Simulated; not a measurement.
# Bi2Te6Si3, PBE: a self-consistent calculation at fixed positions

Program: an electronic-structure code (development build), plane waves with its own PAW datasets. The cell is a known structure type with other elements put in, then strained and with its atoms displaced. It was generated, and needn't be a real material.

## Input

Lengths are in Å, energies in eV and positions fractional. Keys for the starting density, mixing and convergence are left out.

```yaml
crystal:
  lattice:
    - [2.074658, 3.593765, -0.007794]
    - [-2.074117, 3.593452, 0.024146]
    - [-0.154442, -2.350141, 20.066868]
  atoms:
    - { symbol: Bi, position: [0.033256, 0.964917, 0.997985] }
    - { symbol: Te, position: [0.110265, 0.084631, 0.265872] }
    - { symbol: Te, position: [0.355451, 0.324047, 0.093063] }
    - { symbol: Te, position: [0.640586, 0.656905, 0.908102] }
    - { symbol: Bi, position: [0.256551, 0.277119, 0.823351] }
    - { symbol: Te, position: [0.904074, 0.931368, 0.734131] }
    - { symbol: Te, position: [0.746004, 0.846671, 0.434819] }
    - { symbol: Si, position: [0.712975, 0.787275, 0.165813] }
    - { symbol: Si, position: [0.455003, 0.451727, 0.351465] }
    - { symbol: Te, position: [0.202469, 0.160501, 0.558371] }
    - { symbol: Si, position: [0.498168, 0.600605, 0.651691] }
kpoints:
  mp_grid: { grid: [5, 5, 1], shift: [0.5, 0.5, 0.5] }
magnetization:
  spin_polarized: false
scf:
  occupations: { method: fermi_dirac }
  lower_state_search: "off"
hamiltonian:
  pseudopotentials: { kind: paw }
  xc: pbe
basis:
  ecutwfc: 420
```

## Result

- Free energy: -68577.0052 eV per cell, -6234.2732 eV per atom (its zero depends on the PAW datasets)
- Energy extrapolated to zero smearing: -68576.9298 eV per cell
- Valence electrons: 138
- k-points at the start of the run: 13
- Spin: not polarised

Electrons near each atom are the smooth valence density's integral over a sphere (radii in Å: Bi 1.40, Te 1.40, Si 1.40). The spheres may overlap, only waves up to 11 Å⁻¹ are summed, and the values aren't ionic charges.

| Atom | Electrons |
|---|---|
| Bi 1 | 12.89 |
| Te 2 | 14.00 |
| Te 3 | 14.21 |
| Te 4 | 14.27 |
| Bi 5 | 12.95 |
| Te 6 | 14.15 |
| Te 7 | 13.99 |
| Si 8 | 3.02 |
| Si 9 | 2.91 |
| Te 10 | 13.95 |
| Si 11 | 2.90 |

Long-wave Fourier components of the smooth valence density, as its integral over the cell times exp(-iG·r), in electrons:

| h k l | d, Å | Re | Im |
|---|---|---|---|
| 0 0 1 | 20.070 | 12.7 | 9.34 |
| 0 0 2 | 10.035 | 5.51 | 9.25 |
| 0 0 3 | 6.690 | -4.68 | -2.73 |
| 0 0 4 | 5.018 | 9.74 | -7.95 |
| 0 0 5 | 4.014 | -6.56 | -3.21 |
| 0 1 0 | 3.590 | 25.2 | -7.04 |
| 1 1 -1 | 3.586 | 13.7 | 5.70 |
| 1 0 0 | 3.584 | 11.9 | -10.6 |
| 1 0 -1 | 3.572 | -0.29 | -7.05 |
| 1 1 0 | 3.570 | -13.3 | -1.66 |
| 0 1 -1 | 3.561 | -6.79 | 0.34 |
| 0 1 1 | 3.507 | -16.5 | -3.40 |
| 1 1 -2 | 3.492 | -17.5 | 3.93 |
| 1 0 1 | 3.486 | -9.94 | -3.53 |

This state isn't known to be the ground state.
